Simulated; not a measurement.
# O4Cu2Ag2, r2SCAN: a self-consistent calculation at fixed positions

Program: an electronic-structure code (development build), plane waves with its own PAW datasets. The cell matches entry 1509290 of the Crystallography Open Database, at 0.978 times its volume per atom.

## Input

Lengths are in Å, energies in eV and positions fractional. Keys for the starting density, mixing and convergence are left out.

```yaml
crystal:
  lattice:
    - [5.82140291, 0.0, 0.0]
    - [0.0, 2.7850079, 0.0]
    - [-1.87432759, 0.0, 5.73246963]
  atoms:
    - { symbol: O, position: [0.2969, 0.504, 0.3561] }
    - { symbol: O, position: [0.7031, 0.004, 0.1439] }
    - { symbol: O, position: [0.7031, 0.496, 0.6439] }
    - { symbol: O, position: [0.2969, 0.996, 0.8561] }
    - { symbol: Cu, position: [0.5, 0.0, 0.5] }
    - { symbol: Cu, position: [0.5, 0.5, 0.0] }
    - { symbol: Ag, position: [0.0, 0.0, 0.0] }
    - { symbol: Ag, position: [0.0, 0.5, 0.5] }
kpoints:
  mp_grid: { grid: [3, 6, 3], shift: [0.0, 0.5, 0.0] }
magnetization:
  spin_polarized: true
scf:
  occupations: { method: fermi_dirac, width: 0.0421 }
hamiltonian:
  pseudopotentials: { kind: paw }
  xc: r2scan
basis:
  ecutwfc: 500
```

## Result

- Free energy: -30738.1265 eV per cell, -3842.2658 eV per atom (its zero depends on the PAW datasets)
- Energy extrapolated to zero smearing: -30738.1233 eV per cell
- Valence electrons: 100
- k-points at the start of the run: 15
- Spin: collinear, with every site's spin moment under 0.01 μB

Electrons near each atom are the smooth valence density's integral over a sphere (radii in Å: O 0.95, Cu 1.40, Ag 1.40). The spheres may overlap, only waves up to 11 Å⁻¹ are summed, and the values aren't ionic charges.

| Atom | Electrons |
|---|---|
| O 1 | 5.65 |
| O 2 | 5.65 |
| O 3 | 5.65 |
| O 4 | 5.65 |
| Cu 5 | 19.63 |
| Cu 6 | 19.63 |
| Ag 7 | 18.07 |
| Ag 8 | 18.07 |

Long-wave Fourier components of the smooth valence density, as its integral over the cell times exp(-iG·r), in electrons:

| h k l | d, Å | Re | Im |
|---|---|---|---|
| 1 0 0 | 5.533 | -7.71 | 0.00 |
| 1 0 -2 | 2.946 | -18.5 | 0.00 |
| 0 0 2 | 2.866 | 48.5 | 0.00 |
| 2 0 0 | 2.767 | 37.6 | 0.00 |
| 0 1 1 | 2.505 | 4.92 | 0.00 |
| 0 1 -1 | 2.505 | 4.92 | 0.00 |
| 1 1 0 | 2.488 | 0.37 | 0.00 |
| 1 -1 0 | 2.488 | -0.37 | 0.00 |
| 1 1 -1 | 2.408 | 32.8 | 0.00 |
| 1 -1 -1 | 2.408 | 32.8 | 0.00 |
| 2 0 -2 | 2.397 | 57.5 | 0.00 |
| 1 0 2 | 2.273 | 8.84 | 0.00 |
| 1 1 1 | 2.174 | 50.6 | 0.00 |
| 1 -1 1 | 2.174 | 50.6 | 0.00 |

This state isn't known to be the ground state.
